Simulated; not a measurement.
# Ti2S4Li2, r2SCAN +U: a self-consistent calculation at fixed positions

Program: an electronic-structure code (development build), plane waves with its own PAW datasets. The cell is a known structure type with other elements put in, at an estimated volume. It was generated, and needn't be a real material.

## Input

Lengths are in Å, energies in eV and positions fractional. Keys for the starting density, mixing and convergence are left out.

```yaml
crystal:
  lattice:
    - [1.69375278, 2.93367444, 0.0]
    - [5.08126036, -2.93367444, 0.0]
    - [-1.69375379, 0.97789182, 5.87941889]
  atoms:
    - { symbol: Ti, position: [0.0, 0.5, 0.5] }
    - { symbol: Ti, position: [0.5, 0.0, 0.5] }
    - { symbol: S, position: [0.0, 0.2418, 0.7254] }
    - { symbol: S, position: [0.5, 0.7418, 0.7254] }
    - { symbol: S, position: [0.0, 0.7582, 0.2746] }
    - { symbol: S, position: [0.5, 0.2582, 0.2746] }
    - { symbol: Li, position: [0.0, 0.0, 0.0] }
    - { symbol: Li, position: [0.5, 0.5, 0.0] }
kpoints:
  mp_grid: { grid: [5, 3, 3], shift: [0.5, 0.5, 0.0] }
magnetization:
  spin_polarized: true
scf:
  occupations: { method: fermi_dirac, width: 0.0131 }
hamiltonian:
  pseudopotentials: { kind: paw }
  xc: r2scan
  hubbard:
    projectors: all-electron-ortho-atomic
    sites: [{ species: Ti, l: d, u: 5.1, j: 0.69 }]
basis:
  ecutwfc: 500
```

## Result

- Free energy: -9047.9039 eV per cell, -1130.9880 eV per atom (its zero depends on the PAW datasets)
- Energy extrapolated to zero smearing: -9047.9039 eV per cell
- Valence electrons: 54
- k-points at the start of the run: 23 (the crystal's symmetry wasn't imposed)
- Spin: collinear
- Total spin moment of the cell: about 2.0 μB

Electrons near each atom are the smooth valence density's integral over a sphere (radii in Å: Ti 1.40, S 1.32, Li 1.40). The spheres may overlap, only waves up to 11 Å⁻¹ are summed, and the values aren't ionic charges. The spin moments are the program's own, from other spheres that don't overlap.

| Atom | Electrons | Spin moment, μB |
|---|---|---|
| Ti 1 | 11.31 | 0.78 |
| Ti 2 | 11.31 | 0.78 |
| S 3 | 5.70 | 0.00 |
| S 4 | 5.70 | 0.00 |
| S 5 | 5.70 | 0.00 |
| S 6 | 5.70 | 0.00 |
| Li 7 | 2.84 | 0.00 |
| Li 8 | 2.84 | 0.00 |

Long-wave Fourier components of the smooth valence density, as the integral over the cell of the density times exp(-iG·r), in electrons:

| h k l | d, Å | Re | Im |
|---|---|---|---|
| 0 0 1 | 5.879 | -18.4 | 0.00 |
| 0 0 2 | 2.940 | 8.00 | 0.00 |
| 1 0 1 | 2.935 | 0.07 | 0.00 |
| 1 0 -1 | 2.935 | -0.07 | 0.00 |
| 1 -1 0 | 2.894 | -9.94 | 0.00 |
| 0 2 -1 | 2.894 | -9.90 | 0.00 |
| 1 1 0 | 2.894 | -9.94 | 0.00 |
| 1 -1 1 | 2.784 | 7.74 | 0.00 |
| 0 2 0 | 2.784 | 7.69 | 0.00 |
| 1 1 -1 | 2.784 | 7.74 | 0.00 |
| 1 -1 -1 | 2.442 | 22.2 | 0.00 |
| 0 2 -2 | 2.442 | 22.1 | 0.00 |
| 1 1 1 | 2.442 | 22.2 | 0.00 |
| 1 -1 2 | 2.256 | -6.52 | 0.00 |

This state isn't known to be the ground state.
